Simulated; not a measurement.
# Ag4Si4, a composed functional: a self-consistent calculation at fixed positions

Program: an electronic-structure code (development build), plane waves with its own PAW datasets. The cell is a known structure type with other elements put in, at an estimated volume, with no exact symmetry. It was generated, and needn't be a real material.

## Input

Lengths are in Å, energies in eV and positions fractional. Keys for the starting density, mixing and convergence are left out.

```yaml
crystal:
  lattice:
    - [4.91545839, -0.00177485, 0.14002021]
    - [-0.00177485, 4.9717324, 0.09268849]
    - [0.14002021, 0.09268849, 5.05359369]
  atoms:
    - { symbol: Ag, position: [0.160935, 0.166775, 0.09712] }
    - { symbol: Ag, position: [0.361706, 0.833503, 0.603676] }
    - { symbol: Ag, position: [0.582411, 0.336767, 0.845505] }
    - { symbol: Ag, position: [0.804925, 0.630436, 0.317551] }
    - { symbol: Si, position: [0.822767, 0.911034, 0.86091] }
    - { symbol: Si, position: [0.681549, 0.222423, 0.32749] }
    - { symbol: Si, position: [0.321091, 0.651988, 0.163384] }
    - { symbol: Si, position: [0.171607, 0.305776, 0.61768] }
kpoints:
  mp_grid: { grid: [4, 4, 4], shift: [0.5, 0.0, 0.5] }
magnetization:
  spin_polarized: false
scf:
  occupations: { method: fermi_dirac }
  lower_state_search: "off"
hamiltonian:
  pseudopotentials: { kind: paw }
  xc: { exchange: { slater: 0.28, b88: 0.72 }, correlation: lda }
basis:
  ecutwfc: 420
```

## Result

- Free energy: -32974.0722 eV per cell, -4121.7590 eV per atom (its zero depends on the PAW datasets)
- Energy extrapolated to zero smearing: -32974.0243 eV per cell
- Valence electrons: 92
- k-points at the start of the run: 32
- Spin: not polarised

Electrons near each atom are the smooth valence density's integral over a sphere (radii in Å: Ag 1.40, Si 1.40). The spheres may overlap, only waves up to 11 Å⁻¹ are summed, and the values aren't ionic charges.

| Atom | Electrons |
|---|---|
| Ag 1 | 18.49 |
| Ag 2 | 18.32 |
| Ag 3 | 18.52 |
| Ag 4 | 18.51 |
| Si 5 | 3.35 |
| Si 6 | 3.75 |
| Si 7 | 3.47 |
| Si 8 | 3.46 |

Long-wave Fourier components of the smooth valence density, as its integral over the cell times exp(-iG·r), in electrons:

| h k l | d, Å | Re | Im |
|---|---|---|---|
| 0 0 1 | 5.045 | 2.75 | -1.61 |
| 0 1 0 | 4.969 | -2.98 | -3.46 |
| 1 0 0 | 4.910 | -10.2 | -2.78 |
| 1 0 1 | 3.622 | 10.3 | -24.3 |
| 0 1 1 | 3.608 | 5.71 | -23.4 |
| 1 -1 0 | 3.497 | 7.01 | -20.4 |
| 1 1 0 | 3.489 | -1.33 | -21.6 |
| 0 1 -1 | 3.477 | -4.30 | -31.5 |
| 1 0 -1 | 3.424 | -1.53 | 19.4 |
| 1 1 1 | 2.962 | -5.29 | 29.4 |
| 1 -1 1 | 2.893 | 16.6 | -20.3 |
| 1 -1 -1 | 2.855 | 18.9 | 13.4 |
| 1 1 -1 | 2.785 | 11.6 | -16.2 |
| 0 0 2 | 2.522 | -5.11 | -2.46 |

This state isn't known to be the ground state.
